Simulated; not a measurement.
# Bi2Sb2O8, PBE: a self-consistent calculation at fixed positions

Program: an electronic-structure code (development build), plane waves with its own PAW datasets. The cell matches entry 1558107 of the Crystallography Open Database, at 1.004 times its volume per atom.

## Input

Lengths are in Å, energies in eV and positions fractional. Keys for the starting density, mixing and convergence are left out.

```yaml
crystal:
  lattice:
    - [0.0, 4.885682, 0.0]
    - [5.459938, 0.0, 0.0]
    - [-1.588968, 2.442841, -5.810351]
  atoms:
    - { symbol: Bi, position: [0.7625, 0.75, 0.5] }
    - { symbol: Bi, position: [0.2375, 0.25, 0.5] }
    - { symbol: Sb, position: [0.0, 0.0, 0.0] }
    - { symbol: Sb, position: [0.5, 0.5, 0.0] }
    - { symbol: O, position: [0.996, 0.966, 0.69] }
    - { symbol: O, position: [0.186, 0.534, 0.31] }
    - { symbol: O, position: [0.004, 0.034, 0.31] }
    - { symbol: O, position: [0.814, 0.466, 0.69] }
    - { symbol: O, position: [0.354, 0.178, 0.876] }
    - { symbol: O, position: [0.73, 0.322, 0.124] }
    - { symbol: O, position: [0.646, 0.822, 0.124] }
    - { symbol: O, position: [0.27, 0.678, 0.876] }
kpoints:
  mp_grid: { grid: [4, 4, 3], shift: [0.0, 0.5, 0.5] }
magnetization:
  spin_polarized: false
scf:
  occupations: { method: fermi_dirac }
  lower_state_search: "off"
hamiltonian:
  pseudopotentials: { kind: paw }
  xc: pbe
basis:
  ecutwfc: 420
```

## Result

- Free energy: -42297.3890 eV per cell, -3524.7824 eV per atom (its zero depends on the PAW datasets)
- Energy extrapolated to zero smearing: -42297.3890 eV per cell
- Valence electrons: 108
- k-points at the start of the run: 24
- Spin: not polarised

Electrons near each atom are the smooth valence density's integral over a sphere (radii in Å: Bi 1.40, Sb 1.40, O 0.95). The spheres may overlap, only waves up to 11 Å⁻¹ are summed, and the values aren't ionic charges.

| Atom | Electrons |
|---|---|
| Bi 1 | 12.78 |
| Bi 2 | 12.78 |
| Sb 3 | 13.90 |
| Sb 4 | 13.90 |
| O 5 | 5.77 |
| O 6 | 5.77 |
| O 7 | 5.77 |
| O 8 | 5.77 |
| O 9 | 5.76 |
| O 10 | 5.76 |
| O 11 | 5.76 |
| O 12 | 5.76 |

Long-wave Fourier components of the smooth valence density, as its integral over the cell times exp(-iG·r), in electrons:

| h k l | d, Å | Re | Im |
|---|---|---|---|
| 0 0 1 | 5.810 | 8.36 | 0.00 |
| 1 0 0 | 4.504 | 8.59 | 0.00 |
| 1 0 1 | 4.504 | -8.59 | 0.00 |
| 1 1 0 | 3.610 | 8.79 | 0.00 |
| 1 -1 1 | 3.610 | 8.79 | 0.00 |
| 1 1 1 | 3.262 | 35.4 | 0.00 |
| 1 -1 0 | 3.262 | 35.4 | 0.00 |
| 1 0 2 | 3.035 | 13.9 | 0.00 |
| 1 0 -1 | 3.035 | -13.9 | 0.00 |
| 0 0 2 | 2.905 | 19.5 | 0.00 |
| 1 1 -1 | 2.902 | 26.3 | 0.00 |
| 1 -1 2 | 2.902 | 26.3 | 0.00 |
| 0 2 -1 | 2.679 | 14.1 | 0.00 |
| 0 2 0 | 2.633 | 6.80 | 0.00 |

This state isn't known to be the ground state.
